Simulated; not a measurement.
# Rb2NaCrF6, r2SCAN +U: a self-consistent calculation at fixed positions

Program: an electronic-structure code (development build), plane waves with its own PAW datasets. The cell is a slab in vacuum. It was generated, and needn't be a real material.

## Input

Lengths are in Å, energies in eV and positions fractional. Keys for the starting density, mixing and convergence are left out.

```yaml
crystal:
  lattice:
    - [5.798466, 0.0, 0.0]
    - [2.844094, 5.141046, 0.0]
    - [0.0, 0.0, 11.956125]
  atoms:
    - { symbol: Rb, position: [0.53937, 0.522102, 0.349287] }
    - { symbol: Rb, position: [0.87205, 0.852368, 0.149412] }
    - { symbol: Na, position: [0.551154, 0.557734, 0.042062] }
    - { symbol: Cr, position: [0.234022, 0.171368, 0.265026] }
    - { symbol: F, position: [0.067244, 0.472532, 0.34695] }
    - { symbol: F, position: [0.497376, 0.003068, 0.330895] }
    - { symbol: F, position: [0.399727, 0.843821, 0.166839] }
    - { symbol: F, position: [0.906331, 0.407266, 0.147599] }
    - { symbol: F, position: [0.449655, 0.29494, 0.15023] }
    - { symbol: F, position: [0.091884, 0.012337, 0.327201] }
kpoints:
  mp_grid: { grid: [4, 4, 1], shift: [0.5, 0.5, 0.0] }
magnetization:
  spin_polarized: true
scf:
  occupations: { method: fermi_dirac }
hamiltonian:
  pseudopotentials: { kind: paw }
  xc: r2scan
  hubbard: { projectors: atomic, sites: [{ species: Cr, l: d, u_eff: 2.63 }] }
basis:
  ecutwfc: 500
```

## Result

- Free energy: -16293.4377 eV per cell, -1629.3438 eV per atom (its zero depends on the PAW datasets)
- Energy extrapolated to zero smearing: -16293.4377 eV per cell
- Valence electrons: 83
- k-points at the start of the run: 8
- Spin: collinear
- Total spin moment of the cell: about 3.0 μB

Electrons near each atom are the smooth valence density's integral over a sphere (radii in Å: Rb 1.40, Na 1.40, Cr 1.40, F 0.96). The spheres may overlap, only waves up to 11 Å⁻¹ are summed, and the values aren't ionic charges. The spin moments are the program's own, from other spheres that don't overlap.

| Atom | Electrons | Spin moment, μB |
|---|---|---|
| Rb 1 | 7.47 | 0.00 |
| Rb 2 | 7.51 | 0.00 |
| Na 3 | 8.38 | 0.00 |
| Cr 4 | 15.67 | 1.99 |
| F 5 | 6.77 | 0.02 |
| F 6 | 6.96 | 0.06 |
| F 7 | 6.76 | 0.00 |
| F 8 | 6.73 | 0.00 |
| F 9 | 6.73 | 0.00 |
| F 10 | 6.85 | 0.03 |

Eigenvalues of the Hubbard occupation matrices (spin up; spin down):

- Cr 4 3d: 0.38 0.42 0.97 0.98 0.98; 0.17 0.20 0.22 0.34 0.38

Long-wave Fourier components of the smooth valence density, as the integral over the cell of the density times exp(-iG·r), in electrons:

| h k l | d, Å | Re | Im |
|---|---|---|---|
| 0 0 1 | 11.956 | 8.17 | -64.8 |
| 0 0 2 | 5.978 | -26.5 | -3.29 |
| 0 1 0 | 5.141 | -1.38 | -7.69 |
| 1 0 0 | 5.074 | -9.02 | -11.5 |
| 1 1 0 | 5.027 | -8.95 | -15.8 |
| 0 1 1 | 4.723 | -15.7 | -1.10 |
| 0 1 -1 | 4.723 | 2.60 | 8.53 |
| 1 0 1 | 4.671 | -19.9 | 10.8 |
| 1 0 -1 | 4.671 | 6.32 | 4.00 |
| 1 1 1 | 4.634 | -6.41 | 10.8 |
| 1 1 -1 | 4.634 | 17.2 | -13.2 |
| 0 0 3 | 3.985 | 8.35 | -3.62 |
| 0 1 2 | 3.898 | -10.8 | 15.0 |
| 0 1 -2 | 3.898 | -17.9 | 6.24 |

This state isn't known to be the ground state.
